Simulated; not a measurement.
# LaC4N4, r2SCAN: a self-consistent calculation at fixed positions

Program: an electronic-structure code (development build), plane waves with its own PAW datasets. The system is an isolated atom, molecule or cluster in a periodic box.

## Input

Lengths are in Å, energies in eV and positions fractional. Keys for the starting density, mixing and convergence are left out.

```yaml
crystal:
  lattice:
    - [14.018497, 0.0, 0.0]
    - [0.0, 13.872776, 0.0]
    - [0.0, 0.0, 14.519274]
  atoms:
    - { symbol: La, position: [0.452407697, 0.428090449, 0.460478747] }
    - { symbol: C, position: [0.375150967, 0.404183077, 0.649427641] }
    - { symbol: "N", position: [0.34320551, 0.401710696, 0.721358767] }
    - { symbol: C, position: [0.456427091, 0.628799105, 0.415385682] }
    - { symbol: "N", position: [0.45613703, 0.708373539, 0.395820275] }
    - { symbol: C, position: [0.332715997, 0.327103866, 0.329014127] }
    - { symbol: "N", position: [0.288595022, 0.291626461, 0.278641233] }
    - { symbol: C, position: [0.649405227, 0.344523029, 0.45431092] }
    - { symbol: "N", position: [0.711404978, 0.318909561, 0.45651623] }
kpoints:
  mp_grid: { grid: [1, 1, 1], shift: [0.0, 0.0, 0.0] }
magnetization:
  spin_polarized: true
scf:
  occupations: { method: fermi_dirac }
hamiltonian:
  pseudopotentials: { kind: paw }
  xc: r2scan
basis:
  ecutwfc: 500
```

## Result

- Free energy: -8796.7816 eV per cell, -977.4202 eV per atom (its zero depends on the PAW datasets)
- Energy extrapolated to zero smearing: -8796.6682 eV per cell
- Valence electrons: 47
- k-points at the start of the run: 1
- Spin: collinear
- Total spin moment of the cell: about -1.0 μB

Electrons near each atom are the smooth valence density's integral over a sphere (radii in Å: La 1.40, C 1.06, N 1.02). The spheres may overlap, only waves up to 11 Å⁻¹ are summed, and the values aren't ionic charges. The spin moments are the program's own, from other spheres that don't overlap.

| Atom | Electrons | Spin moment, μB |
|---|---|---|
| La 1 | 7.85 | -0.01 |
| C 2 | 4.60 | -0.03 |
| N 3 | 5.25 | -0.07 |
| C 4 | 4.61 | -0.02 |
| N 5 | 5.25 | -0.05 |
| C 6 | 4.88 | -0.02 |
| N 7 | 5.42 | -0.06 |
| C 8 | 5.50 | -0.02 |
| N 9 | 5.84 | -0.05 |

Long-wave Fourier components of the smooth valence density, as its integral over the cell times exp(-iG·r), in electrons:

| h k l | d, Å | Re | Im |
|---|---|---|---|
| 0 0 1 | 14.519 | -31.4 | -10.2 |
| 1 0 0 | 14.018 | -30.1 | -12.5 |
| 0 1 0 | 13.873 | -27.4 | -17.8 |
| 1 0 1 | 10.085 | 20.7 | 7.54 |
| 1 0 -1 | 10.085 | 23.2 | -4.15 |
| 0 1 1 | 10.030 | 17.0 | 10.8 |
| 0 1 -1 | 10.030 | 20.8 | 7.71 |
| 1 1 0 | 9.861 | 15.3 | 13.4 |
| 1 -1 0 | 9.861 | 22.7 | 2.79 |
| 1 1 1 | 8.157 | -22.7 | -5.54 |
| 1 1 -1 | 8.157 | -12.7 | -4.22 |
| 1 -1 1 | 8.157 | -10.2 | -2.03 |
| 1 -1 -1 | 8.157 | -10.6 | 2.36 |
| 0 0 2 | 7.260 | 5.39 | 15.9 |

This state isn't known to be the ground state.
